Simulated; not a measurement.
# Ag4Ga6Br, PBE with spin-orbit coupling: a self-consistent calculation at fixed positions

Program: an electronic-structure code (development build), plane waves with its own PAW datasets. The cell is a crystal's, with a point defect. It was generated, and needn't be a real material.

## Input

Lengths are in Å, energies in eV and positions fractional. Keys for the starting density, mixing and convergence are left out.

```yaml
crystal:
  lattice:
    - [6.811282, 3.821316, 0.041181]
    - [-2.368511, 3.991201, -0.016124]
    - [0.035103, -0.002543, 5.513789]
  atoms:
    - { symbol: Ag, position: [0.169256, 0.494845, 0.170142] }
    - { symbol: Ag, position: [0.658045, 0.995334, 0.158135] }
    - { symbol: Ag, position: [0.326344, 0.997141, 0.841944] }
    - { symbol: Ag, position: [0.831612, 0.499043, 0.834121] }
    - { symbol: Ga, position: [0.012449, 0.002879, 0.003829] }
    - { symbol: Ga, position: [0.496606, 0.509512, 0.003936] }
    - { symbol: Ga, position: [0.168483, 0.504492, 0.625927] }
    - { symbol: Ga, position: [0.666198, 0.992978, 0.642867] }
    - { symbol: Ga, position: [0.331113, 0.005772, 0.36172] }
    - { symbol: Ga, position: [0.824552, 0.476404, 0.369698] }
    - { symbol: Br, position: [0.468426, 0.506545, 0.523554] }
kpoints:
  mp_grid: { grid: [3, 4, 3], shift: [0.0, 0.5, 0.0] }
magnetization:
  noncollinear: true
  spin_orbit: true
scf:
  occupations: { method: methfessel_paxton, width: 0.2905 }
hamiltonian:
  pseudopotentials: { kind: paw_fr }
  xc: pbe
basis:
  ecutwfc: 420
```

## Result

- Free energy: -55851.2895 eV per cell, -5077.3900 eV per atom (its zero depends on the PAW datasets)
- Energy extrapolated to zero smearing: -55851.2873 eV per cell
- Valence electrons: 161
- k-points at the start of the run: 18
- Spin: spinor wavefunctions, with every site's spin moment under 0.01 μB

Electrons near each atom are the smooth valence density's integral over a sphere (radii in Å: Ag 1.40, Ga 1.40, Br 1.40). The spheres may overlap, only waves up to 11 Å⁻¹ are summed, and the values aren't ionic charges.

| Atom | Electrons |
|---|---|
| Ag 1 | 18.17 |
| Ag 2 | 18.13 |
| Ag 3 | 18.17 |
| Ag 4 | 18.10 |
| Ga 5 | 11.84 |
| Ga 6 | 11.98 |
| Ga 7 | 12.03 |
| Ga 8 | 11.90 |
| Ga 9 | 11.98 |
| Ga 10 | 11.86 |
| Br 11 | 6.33 |

Long-wave Fourier components of the smooth valence density, as its integral over the cell times exp(-iG·r), in electrons:

| h k l | d, Å | Re | Im |
|---|---|---|---|
| 1 0 0 | 7.807 | -7.13 | -3.17 |
| 0 0 1 | 5.513 | 21.8 | -0.02 |
| 0 1 0 | 4.640 | -4.59 | -0.42 |
| 1 0 1 | 4.526 | 1.31 | 0.42 |
| 1 0 -1 | 4.482 | 4.90 | -0.42 |
| 1 -1 0 | 4.032 | -25.3 | 1.51 |
| 1 1 0 | 3.947 | -24.2 | -2.88 |
| 2 0 0 | 3.904 | -27.6 | -1.64 |
| 0 1 -1 | 3.562 | 8.27 | 1.20 |
| 0 1 1 | 3.538 | 4.09 | 1.04 |
| 1 -1 1 | 3.272 | 30.3 | -0.56 |
| 1 -1 -1 | 3.237 | -0.37 | -1.60 |
| 1 1 -1 | 3.210 | -0.95 | -2.78 |
| 1 1 1 | 3.208 | 27.3 | -1.53 |

This state isn't known to be the ground state.
